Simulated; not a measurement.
# Rh2Au, a composed functional: a self-consistent calculation at fixed positions

Program: an electronic-structure code (development build), plane waves with its own PAW datasets. The cell is a crystal's, with a point defect. It was generated, and needn't be a real material.

## Input

Lengths are in Å, energies in eV and positions fractional. Keys for the starting density, mixing and convergence are left out.

```yaml
crystal:
  lattice:
    - [6.39182, -0.072251, -0.020921]
    - [-0.036126, 3.148308, -0.028365]
    - [-0.01046, -0.028365, 3.144923]
  atoms:
    - { symbol: Rh, position: [0.281499, 0.458251, 0.473146] }
    - { symbol: Rh, position: [0.716838, 0.553447, 0.443095] }
    - { symbol: Au, position: [0.935375, 0.016181, 0.047554] }
kpoints:
  mp_grid: { grid: [3, 6, 6], shift: [0.5, 0.0, 0.0] }
magnetization:
  spin_polarized: false
scf:
  occupations: { method: fermi_dirac }
  lower_state_search: "off"
hamiltonian:
  pseudopotentials: { kind: paw }
  xc: { exchange: { rpbe: 0.26, rpw86: 0.74 }, correlation: pbe }
basis:
  ecutwfc: 420
```

## Result

- Free energy: -26083.2569 eV per cell, -8694.4190 eV per atom (its zero depends on the PAW datasets)
- Energy extrapolated to zero smearing: -26083.1315 eV per cell
- Valence electrons: 53
- k-points at the start of the run: 56
- Spin: not polarised

Electrons near each atom are the smooth valence density's integral over a sphere (radii in Å: Rh 1.40, Au 1.40). The spheres may overlap, only waves up to 11 Å⁻¹ are summed, and the values aren't ionic charges.

| Atom | Electrons |
|---|---|
| Rh 1 | 15.72 |
| Rh 2 | 16.15 |
| Au 3 | 17.95 |

Long-wave Fourier components of the smooth valence density, as its integral over the cell times exp(-iG·r), in electrons:

| h k l | d, Å | Re | Im |
|---|---|---|---|
| 1 0 0 | 6.391 | 9.37 | 6.62 |
| 2 0 0 | 3.195 | -12.2 | 8.75 |
| 0 1 0 | 3.147 | -9.03 | -0.44 |
| 0 0 1 | 3.144 | -9.63 | -9.34 |
| 1 -1 0 | 2.849 | 19.5 | 5.80 |
| 1 0 -1 | 2.829 | 10.5 | 6.59 |
| 1 0 1 | 2.814 | 16.6 | 2.74 |
| 1 1 0 | 2.798 | 8.47 | 3.33 |
| 2 -1 0 | 2.268 | 17.3 | 7.32 |
| 2 0 -1 | 2.249 | 18.3 | 3.79 |
| 0 1 -1 | 2.245 | 22.2 | -2.65 |
| 2 0 1 | 2.233 | 20.5 | 7.78 |
| 2 1 0 | 2.217 | 21.7 | 4.99 |
| 0 1 1 | 2.205 | 22.2 | 0.20 |

This state isn't known to be the ground state.
